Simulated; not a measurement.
# Ge2Cu4Se8Cd2, PBE: a self-consistent calculation at fixed positions

Program: an electronic-structure code (development build), plane waves with its own PAW datasets. The cell is a slab in vacuum. It was generated, and needn't be a real material.

## Input

Lengths are in Å, energies in eV and positions fractional. Keys for the starting density, mixing and convergence are left out.

```yaml
crystal:
  lattice:
    - [6.617054, 0.0, 0.0]
    - [2.295176, -5.127519, 0.0]
    - [0.0, 0.0, 27.12063096]
  atoms:
    - { symbol: Ge, position: [0.927972, 0.554087, 0.34438436] }
    - { symbol: Ge, position: [0.500636, 0.776415, 0.53172105] }
    - { symbol: Cu, position: [0.324177, 0.830804, 0.39102704] }
    - { symbol: Cu, position: [0.901355, 0.057309, 0.57639569] }
    - { symbol: Cu, position: [0.107721, 0.467309, 0.48865343] }
    - { symbol: Cu, position: [0.660601, 0.697106, 0.67139909] }
    - { symbol: Se, position: [0.381637, 0.599096, 0.46648344] }
    - { symbol: Se, position: [0.951996, 0.806276, 0.65292316] }
    - { symbol: Se, position: [0.040105, 0.259947, 0.40715074] }
    - { symbol: Se, position: [0.614354, 0.497186, 0.59899698] }
    - { symbol: Se, position: [0.613383, 0.931891, 0.36584269] }
    - { symbol: Se, position: [0.200708, 0.140329, 0.54950289] }
    - { symbol: Se, position: [0.225639, 0.625228, 0.32860092] }
    - { symbol: Se, position: [0.804141, 0.830718, 0.51423553] }
    - { symbol: Cd, position: [0.709052, 0.170852, 0.43983824] }
    - { symbol: Cd, position: [0.281776, 0.374707, 0.6235807] }
kpoints:
  mp_grid: { grid: [3, 4, 1], shift: [0.5, 0.5, 0.0] }
magnetization:
  spin_polarized: false
scf:
  occupations: { method: fermi_dirac }
hamiltonian:
  pseudopotentials: { kind: paw }
  xc: pbe
basis:
  ecutwfc: 420
```

## Result

- Free energy: -95352.7948 eV per cell, -5959.5497 eV per atom (its zero depends on the PAW datasets)
- Energy extrapolated to zero smearing: -95352.7261 eV per cell
- Valence electrons: 272
- k-points at the start of the run: 6
- Spin: not polarised

Electrons near each atom are the smooth valence density's integral over a sphere (radii in Å: Ge 1.40, Cu 1.40, Se 1.40, Cd 1.40). The spheres may overlap, only waves up to 11 Å⁻¹ are summed, and the values aren't ionic charges.

| Atom | Electrons |
|---|---|
| Ge 1 | 13.16 |
| Ge 2 | 13.48 |
| Cu 3 | 18.77 |
| Cu 4 | 18.65 |
| Cu 5 | 18.72 |
| Cu 6 | 18.34 |
| Se 7 | 15.27 |
| Se 8 | 15.03 |
| Se 9 | 15.17 |
| Se 10 | 15.19 |
| Se 11 | 15.08 |
| Se 12 | 15.31 |
| Se 13 | 15.13 |
| Se 14 | 15.34 |
| Cd 15 | 18.78 |
| Cd 16 | 18.69 |

Long-wave Fourier components of the smooth valence density, as its integral over the cell times exp(-iG·r), in electrons:

| h k l | d, Å | Re | Im |
|---|---|---|---|
| 0 0 1 | 27.121 | -213 | 0.47 |
| 0 0 2 | 13.560 | 82.4 | -0.74 |
| 0 0 3 | 9.040 | 27.0 | 1.14 |
| 0 0 4 | 6.780 | -54.7 | -2.55 |
| 1 0 0 | 6.040 | 8.43 | -0.91 |
| 1 0 1 | 5.895 | -27.4 | 0.33 |
| 1 0 -1 | 5.895 | 14.7 | 5.16 |
| 1 0 2 | 5.517 | 22.9 | -6.73 |
| 1 0 -2 | 5.517 | -18.3 | -4.94 |
| 0 0 5 | 5.424 | 16.6 | 5.31 |
| 0 1 0 | 5.128 | -13.9 | 34.3 |
| 1 1 0 | 5.059 | -11.5 | 4.95 |
| 0 1 1 | 5.038 | 5.69 | -17.7 |
| 0 1 -1 | 5.038 | 5.18 | -13.4 |

This state isn't known to be the ground state.
